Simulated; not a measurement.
# Sn2Se4, r2SCAN: a self-consistent calculation at fixed positions

Program: an electronic-structure code (development build), plane waves with its own PAW datasets. The cell is strained, with displaced atoms. It was generated, and needn't be a real material.

## Input

Lengths are in Å, energies in eV and positions fractional. Keys for the starting density, mixing and convergence are left out.

```yaml
crystal:
  lattice:
    - [5.750337, 3.35367, 0.013729]
    - [-1.895543, 3.316888, 0.004094]
    - [0.007757, 0.012089, 6.131659]
  atoms:
    - { symbol: Sn, position: [0.05465, 0.930791, 0.002484] }
    - { symbol: Sn, position: [0.484232, 0.478338, 0.027544] }
    - { symbol: Se, position: [0.184638, 0.503391, 0.212028] }
    - { symbol: Se, position: [0.670884, 0.985866, 0.249] }
    - { symbol: Se, position: [0.278075, 0.994485, 0.758367] }
    - { symbol: Se, position: [0.874971, 0.542278, 0.733783] }
kpoints:
  mp_grid: { grid: [3, 5, 3], shift: [0.5, 0.0, 0.5] }
magnetization:
  spin_polarized: false
scf:
  occupations: { method: fermi_dirac }
  lower_state_search: "off"
hamiltonian:
  pseudopotentials: { kind: paw }
  xc: r2scan
basis:
  ecutwfc: 500
```

## Result

- Free energy: -33987.5046 eV per cell, -5664.5841 eV per atom (its zero depends on the PAW datasets)
- Energy extrapolated to zero smearing: -33987.4843 eV per cell
- Valence electrons: 92
- k-points at the start of the run: 23
- Spin: not polarised

Electrons near each atom are the smooth valence density's integral over a sphere (radii in Å: Sn 1.40, Se 1.40). The spheres may overlap, only waves up to 11 Å⁻¹ are summed, and the values aren't ionic charges.

| Atom | Electrons |
|---|---|
| Sn 1 | 12.85 |
| Sn 2 | 12.32 |
| Se 3 | 15.56 |
| Se 4 | 14.99 |
| Se 5 | 15.41 |
| Se 6 | 14.97 |

Long-wave Fourier components of the smooth valence density, as its integral over the cell times exp(-iG·r), in electrons:

| h k l | d, Å | Re | Im |
|---|---|---|---|
| 1 0 0 | 6.657 | 5.99 | -9.83 |
| 0 0 1 | 6.132 | 26.3 | -1.73 |
| 1 0 1 | 4.519 | 3.05 | 0.89 |
| 1 0 -1 | 4.501 | -3.59 | -18.9 |
| 0 1 0 | 3.820 | -0.46 | 7.86 |
| 2 0 0 | 3.328 | -9.84 | -6.51 |
| 1 1 0 | 3.326 | -5.29 | 6.04 |
| 1 -1 0 | 3.301 | -2.69 | -6.61 |
| 0 1 1 | 3.245 | -3.78 | 3.82 |
| 0 1 -1 | 3.239 | 0.78 | 0.71 |
| 0 0 2 | 3.066 | -26.5 | -9.25 |
| 2 0 1 | 2.930 | -19.5 | -4.85 |
| 1 1 1 | 2.928 | 50.2 | 2.57 |
| 2 0 -1 | 2.920 | 42.1 | -7.71 |

This state isn't known to be the ground state.
